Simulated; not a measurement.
# PrBeH3, a composed functional: a self-consistent calculation at fixed positions

Program: an electronic-structure code (development build), plane waves with its own PAW datasets. The cell is a known structure type with other elements put in, then strained and with its atoms displaced. It was generated, and needn't be a real material.

## Input

Lengths are in Å, energies in eV and positions fractional. Keys for the starting density, mixing and convergence are left out.

```yaml
crystal:
  lattice:
    - [3.479303, -0.012425, -0.013812]
    - [-0.012425, 3.432677, 0.011969]
    - [-0.013812, 0.011969, 3.411135]
  atoms:
    - { symbol: Pr, position: [0.490084, 0.493034, 0.512591] }
    - { symbol: Be, position: [0.008753, 0.000232, 0.994371] }
    - { symbol: H, position: [0.986586, 0.996376, 0.5051] }
    - { symbol: H, position: [0.494767, 0.993822, 0.004384] }
    - { symbol: H, position: [0.003593, 0.504557, 0.996378] }
kpoints:
  mp_grid: { grid: [5, 5, 5], shift: [0.5, 0.0, 0.5] }
magnetization:
  spin_polarized: false
scf:
  occupations: { method: fermi_dirac }
  lower_state_search: "off"
hamiltonian:
  pseudopotentials: { kind: paw }
  xc: { exchange: slater, correlation: lyp }
basis:
  ecutwfc: 420
```

## Result

- Free energy: -6809.7131 eV per cell, -1361.9426 eV per atom (its zero depends on the PAW datasets)
- Energy extrapolated to zero smearing: -6809.5448 eV per cell
- Valence electrons: 18
- k-points at the start of the run: 63
- Spin: not polarised

Electrons near each atom are the smooth valence density's integral over a sphere (radii in Å: Pr 1.40, Be 1.31, H 0.66). The spheres may overlap, only waves up to 11 Å⁻¹ are summed, and the values aren't ionic charges.

| Atom | Electrons |
|---|---|
| Pr 1 | 10.69 |
| Be 2 | 2.31 |
| H 3 | 0.65 |
| H 4 | 0.65 |
| H 5 | 0.65 |

Long-wave Fourier components of the smooth valence density, as its integral over the cell times exp(-iG·r), in electrons:

| h k l | d, Å | Re | Im |
|---|---|---|---|
| 1 0 0 | 3.479 | -5.25 | -0.47 |
| 0 1 0 | 3.433 | -5.17 | -0.24 |
| 0 0 1 | 3.411 | -5.10 | 0.60 |
| 1 -1 0 | 2.452 | 3.70 | 0.08 |
| 1 0 -1 | 2.446 | 3.63 | 0.39 |
| 1 1 0 | 2.435 | 3.61 | 0.44 |
| 0 1 1 | 2.428 | 3.61 | -0.11 |
| 1 0 1 | 2.426 | 3.60 | -0.10 |
| 0 1 -1 | 2.411 | 3.51 | 0.49 |
| 1 -1 -1 | 2.001 | -3.53 | -0.28 |
| 1 1 -1 | 1.982 | -3.44 | -0.50 |
| 1 -1 1 | 1.981 | -3.47 | 0.12 |
| 1 1 1 | 1.981 | -3.48 | -0.10 |
| 2 0 0 | 1.740 | 2.32 | 0.24 |

This state isn't known to be the ground state.
